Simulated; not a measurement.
# NaLi4Sn4Be, BLYP: a self-consistent calculation at fixed positions

Program: an electronic-structure code (development build), plane waves with its own PAW datasets. The cell is a crystal's, with a point defect. It was generated, and needn't be a real material.

## Input

Lengths are in Å, energies in eV and positions fractional. Keys for the starting density, mixing and convergence are left out.

```yaml
crystal:
  lattice:
    - [4.740789, 0.012346, 0.072596]
    - [-2.359703, 4.054792, 0.187831]
    - [-2.203861, 1.92846, 10.957866]
  atoms:
    - { symbol: Na, position: [0.448126, 0.477262, 0.479559] }
    - { symbol: Li, position: [0.605017, 0.431209, 0.771268] }
    - { symbol: Li, position: [0.910367, 0.045259, 0.818612] }
    - { symbol: Sn, position: [0.736993, 0.216885, 0.307243] }
    - { symbol: Sn, position: [0.70853, 0.307573, 0.041272] }
    - { symbol: Li, position: [0.856106, 0.139586, 0.56432] }
    - { symbol: Sn, position: [0.225819, 0.774167, 0.657065] }
    - { symbol: Be, position: [0.093517, 0.984611, 0.167325] }
    - { symbol: Sn, position: [0.349473, 0.691987, 0.953268] }
    - { symbol: Li, position: [0.151432, 0.851844, 0.421486] }
kpoints:
  mp_grid: { grid: [5, 5, 2], shift: [0.0, 0.5, 0.5] }
magnetization:
  spin_polarized: false
scf:
  occupations: { method: fermi_dirac }
  lower_state_search: "off"
hamiltonian:
  pseudopotentials: { kind: paw }
  xc: blyp
basis:
  ecutwfc: 420
```

## Result

- Free energy: -26563.9989 eV per cell, -2656.3999 eV per atom (its zero depends on the PAW datasets)
- Energy extrapolated to zero smearing: -26563.9431 eV per cell
- Valence electrons: 79
- k-points at the start of the run: 25
- Spin: not polarised

Electrons near each atom are the smooth valence density's integral over a sphere (radii in Å: Na 1.40, Li 1.40, Sn 1.40, Be 1.31). The spheres may overlap, only waves up to 11 Å⁻¹ are summed, and the values aren't ionic charges.

| Atom | Electrons |
|---|---|
| Na 1 | 8.37 |
| Li 2 | 2.63 |
| Li 3 | 2.56 |
| Sn 4 | 12.25 |
| Sn 5 | 12.33 |
| Li 6 | 2.73 |
| Sn 7 | 12.36 |
| Be 8 | 1.27 |
| Sn 9 | 12.31 |
| Li 10 | 2.80 |

Long-wave Fourier components of the smooth valence density, as its integral over the cell times exp(-iG·r), in electrons:

| h k l | d, Å | Re | Im |
|---|---|---|---|
| 0 0 1 | 10.867 | 2.25 | 1.55 |
| 0 0 2 | 5.434 | 12.4 | 1.16 |
| 1 0 0 | 4.103 | -11.4 | 1.11 |
| 1 -1 -1 | 4.066 | -7.49 | -0.31 |
| 0 1 1 | 4.027 | -22.6 | -2.27 |
| 0 1 0 | 3.961 | -7.07 | -2.17 |
| 1 -1 0 | 3.935 | -23.9 | 1.29 |
| 1 0 -1 | 3.897 | -20.8 | 5.13 |
| 1 0 1 | 3.782 | 14.3 | 7.27 |
| 1 -1 -2 | 3.694 | 12.6 | -0.78 |
| 0 0 3 | 3.622 | 19.6 | 1.68 |
| 0 1 2 | 3.615 | -8.88 | 1.25 |
| 0 1 -1 | 3.476 | 15.8 | -0.66 |
| 1 -1 1 | 3.417 | -10.6 | 4.49 |

This state isn't known to be the ground state.
